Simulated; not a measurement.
# PrAl2, a composed functional: a self-consistent calculation at fixed positions

Program: an electronic-structure code (development build), plane waves with its own PAW datasets. The cell is a known structure type with other elements put in, at an estimated volume. It was generated, and needn't be a real material.

## Input

Lengths are in Å, energies in eV and positions fractional. Keys for the starting density, mixing and convergence are left out.

```yaml
crystal:
  lattice:
    - [0.0, 3.04261278, 3.04261278]
    - [3.04261278, 0.0, 3.04261278]
    - [3.04261278, 3.04261278, 0.0]
  atoms:
    - { symbol: Pr, position: [0.0, 0.0, 0.0] }
    - { symbol: Al, position: [0.25, 0.25, 0.25] }
    - { symbol: Al, position: [0.75, 0.75, 0.75] }
kpoints:
  mp_grid: { grid: [5, 5, 5], shift: [0.0, 0.0, 0.0] }
magnetization:
  spin_polarized: false
scf:
  occupations: { method: gaussian, width: 0.0102 }
  lower_state_search: "off"
hamiltonian:
  pseudopotentials: { kind: paw }
  xc: { exchange: { b88: 0.71, rpw86: 0.29 }, correlation: pbe }
basis:
  ecutwfc: 420
```

## Result

- Free energy: -8051.6950 eV per cell, -2683.8983 eV per atom (its zero depends on the PAW datasets)
- Energy extrapolated to zero smearing: -8051.6942 eV per cell
- Valence electrons: 19
- k-points at the start of the run: 10
- Spin: not polarised

Electrons near each atom are the smooth valence density's integral over a sphere (radii in Å: Pr 1.40, Al 1.40). The spheres may overlap, only waves up to 11 Å⁻¹ are summed, and the values aren't ionic charges.

| Atom | Electrons |
|---|---|
| Pr 1 | 11.07 |
| Al 2 | 2.48 |
| Al 3 | 2.48 |

Long-wave Fourier components of the smooth valence density, as its integral over the cell times exp(-iG·r), in electrons:

| h k l | d, Å | Re | Im |
|---|---|---|---|
| 0 0 1 | 3.513 | 6.83 | 0.00 |
| 0 1 0 | 3.513 | 6.83 | 0.00 |
| 1 0 0 | 3.513 | 6.83 | 0.00 |
| 1 1 1 | 3.513 | 6.83 | 0.00 |
| 0 1 1 | 3.043 | 4.60 | 0.00 |
| 1 0 1 | 3.043 | 4.60 | 0.00 |
| 1 1 0 | 3.043 | 4.60 | 0.00 |
| 0 1 -1 | 2.151 | 2.74 | 0.00 |
| 1 0 -1 | 2.151 | 2.74 | 0.00 |
| 1 1 2 | 2.151 | 2.74 | 0.00 |
| 1 -1 0 | 2.151 | 2.74 | 0.00 |
| 1 2 1 | 2.151 | 2.74 | 0.00 |
| 2 1 1 | 2.151 | 2.74 | 0.00 |
| 0 1 2 | 1.835 | 1.67 | 0.00 |

This state isn't known to be the ground state.
